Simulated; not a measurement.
# Si5Al, PBE: a self-consistent calculation at fixed positions

Program: an electronic-structure code (development build), plane waves with its own PAW datasets. The cell is a known structure type with other elements put in, then strained and with its atoms displaced. It was generated, and needn't be a real material.

## Input

Lengths are in Å, energies in eV and positions fractional. Keys for the starting density, mixing and convergence are left out.

```yaml
crystal:
  lattice:
    - [5.204992, -0.003329, -0.117066]
    - [-2.605379, 4.534622, -0.037466]
    - [-0.094454, -0.089439, 4.152423]
  atoms:
    - { symbol: Si, position: [0.349599, 0.707656, 0.011578] }
    - { symbol: Si, position: [0.707772, 0.325901, 0.029669] }
    - { symbol: Al, position: [0.938582, 0.972809, 0.056407] }
    - { symbol: Si, position: [0.520219, 0.00433, 0.558484] }
    - { symbol: Si, position: [0.497602, 0.53272, 0.534465] }
    - { symbol: Si, position: [0.05119, 0.457217, 0.484376] }
kpoints:
  mp_grid: { grid: [4, 4, 4], shift: [0.5, 0.0, 0.0] }
magnetization:
  spin_polarized: false
scf:
  occupations: { method: fermi_dirac }
  lower_state_search: "off"
hamiltonian:
  pseudopotentials: { kind: paw }
  xc: pbe
basis:
  ecutwfc: 420
```

## Result

- Free energy: -3712.3786 eV per cell, -618.7298 eV per atom (its zero depends on the PAW datasets)
- Energy extrapolated to zero smearing: -3712.3263 eV per cell
- Valence electrons: 23
- k-points at the start of the run: 32
- Spin: not polarised

Electrons near each atom are the smooth valence density's integral over a sphere (radii in Å: Si 1.40, Al 1.40). The spheres may overlap, only waves up to 11 Å⁻¹ are summed, and the values aren't ionic charges.

| Atom | Electrons |
|---|---|
| Si 1 | 3.61 |
| Si 2 | 3.43 |
| Al 3 | 1.86 |
| Si 4 | 3.62 |
| Si 5 | 3.62 |
| Si 6 | 3.71 |

Long-wave Fourier components of the smooth valence density, as its integral over the cell times exp(-iG·r), in electrons:

| h k l | d, Å | Re | Im |
|---|---|---|---|
| 0 1 0 | 4.530 | -2.41 | 0.24 |
| 1 -1 0 | 4.516 | -3.67 | 2.59 |
| 1 0 0 | 4.505 | -3.02 | 0.39 |
| 0 0 1 | 4.146 | -0.78 | 0.03 |
| 1 0 -1 | 3.147 | 0.47 | 1.60 |
| 0 1 -1 | 3.126 | 1.07 | 0.04 |
| 1 -1 -1 | 3.082 | -0.10 | -0.71 |
| 1 -1 1 | 3.027 | -0.23 | -0.77 |
| 0 1 1 | 2.995 | 0.61 | 0.49 |
| 1 0 1 | 2.963 | 0.60 | -0.18 |
| 1 -2 0 | 2.615 | 0.57 | -0.72 |
| 1 1 0 | 2.608 | 0.70 | -0.22 |
| 2 -1 0 | 2.600 | 0.94 | -0.10 |
| 1 1 -1 | 2.270 | 0.76 | -0.16 |

This state isn't known to be the ground state.
